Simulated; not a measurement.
# C2NH7, PBE: a self-consistent calculation at fixed positions

Program: an electronic-structure code (development build), plane waves with its own PAW datasets. The system is an isolated atom, molecule or cluster in a periodic box.

## Input

Lengths are in Å, energies in eV and positions fractional. Keys for the starting density, mixing and convergence are left out.

```yaml
crystal:
  lattice:
    - [10.014866, 0.0, 0.0]
    - [0.0, 10.174945, 0.0]
    - [0.0, 0.0, 11.614041]
  atoms:
    - { symbol: C, position: [0.512889938, 0.552889586, 0.503090854], spin: 0.3333 }
    - { symbol: C, position: [0.482392471, 0.431066143, 0.567950185], spin: 0.3333 }
    - { symbol: "N", position: [0.491725789, 0.531234152, 0.376715084], spin: 0.3333 }
    - { symbol: H, position: [0.444347573, 0.637451021, 0.529356896] }
    - { symbol: H, position: [0.61697472, 0.590778717, 0.517626084] }
    - { symbol: H, position: [0.38302528, 0.415815518, 0.560416789] }
    - { symbol: H, position: [0.536881622, 0.362548979, 0.53554173] }
    - { symbol: H, position: [0.521420825, 0.459354343, 0.662409639] }
    - { symbol: H, position: [0.454790703, 0.606725357, 0.337590361] }
    - { symbol: H, position: [0.586473405, 0.532386512, 0.34268662] }
kpoints:
  mp_grid: { grid: [1, 1, 1], shift: [0.0, 0.0, 0.0] }
magnetization:
  spin_polarized: true
scf:
  occupations: { method: fermi_dirac, width: 0.017 }
hamiltonian:
  pseudopotentials: { kind: paw }
  xc: pbe
basis:
  ecutwfc: 420
total_charge: -1
```

## Result

- Free energy: -998.9569 eV per cell, -99.8957 eV per atom (its zero depends on the PAW datasets)
- Energy extrapolated to zero smearing: -998.9541 eV per cell
- Valence electrons: 21
- k-points at the start of the run: 1
- Spin: collinear, with every site's spin moment under 0.01 μB

Electrons near each atom are the smooth valence density's integral over a sphere (radii in Å: C 1.06, N 1.02, H 0.66). The spheres may overlap, only waves up to 11 Å⁻¹ are summed, and the values aren't ionic charges.

| Atom | Electrons |
|---|---|
| C 1 | 4.65 |
| C 2 | 4.83 |
| N 3 | 5.47 |
| H 4 | 0.83 |
| H 5 | 0.85 |
| H 6 | 0.98 |
| H 7 | 1.06 |
| H 8 | 0.76 |
| H 9 | 1.07 |
| H 10 | 0.96 |

Long-wave Fourier components of the smooth valence density, as its integral over the cell times exp(-iG·r), in electrons:

| h k l | d, Å | Re | Im |
|---|---|---|---|
| 0 0 1 | 11.614 | -16.1 | -1.73 |
| 0 1 0 | 10.175 | -17.3 | 1.13 |
| 1 0 0 | 10.015 | -18.3 | -0.14 |
| 0 1 1 | 7.653 | 16.1 | 1.04 |
| 0 1 -1 | 7.653 | 11.7 | -2.53 |
| 1 0 1 | 7.585 | 15.0 | 1.82 |
| 1 0 -1 | 7.585 | 14.6 | -1.50 |
| 1 1 0 | 7.138 | 15.6 | -0.83 |
| 1 -1 0 | 7.138 | 16.4 | 1.04 |
| 1 1 1 | 6.081 | -14.6 | -1.34 |
| 1 1 -1 | 6.081 | -10.2 | 2.45 |
| 1 -1 1 | 6.081 | -11.3 | -2.31 |
| 1 -1 -1 | 6.081 | -15.0 | 0.80 |
| 0 0 2 | 5.807 | 7.77 | 1.07 |

This state isn't known to be the ground state.
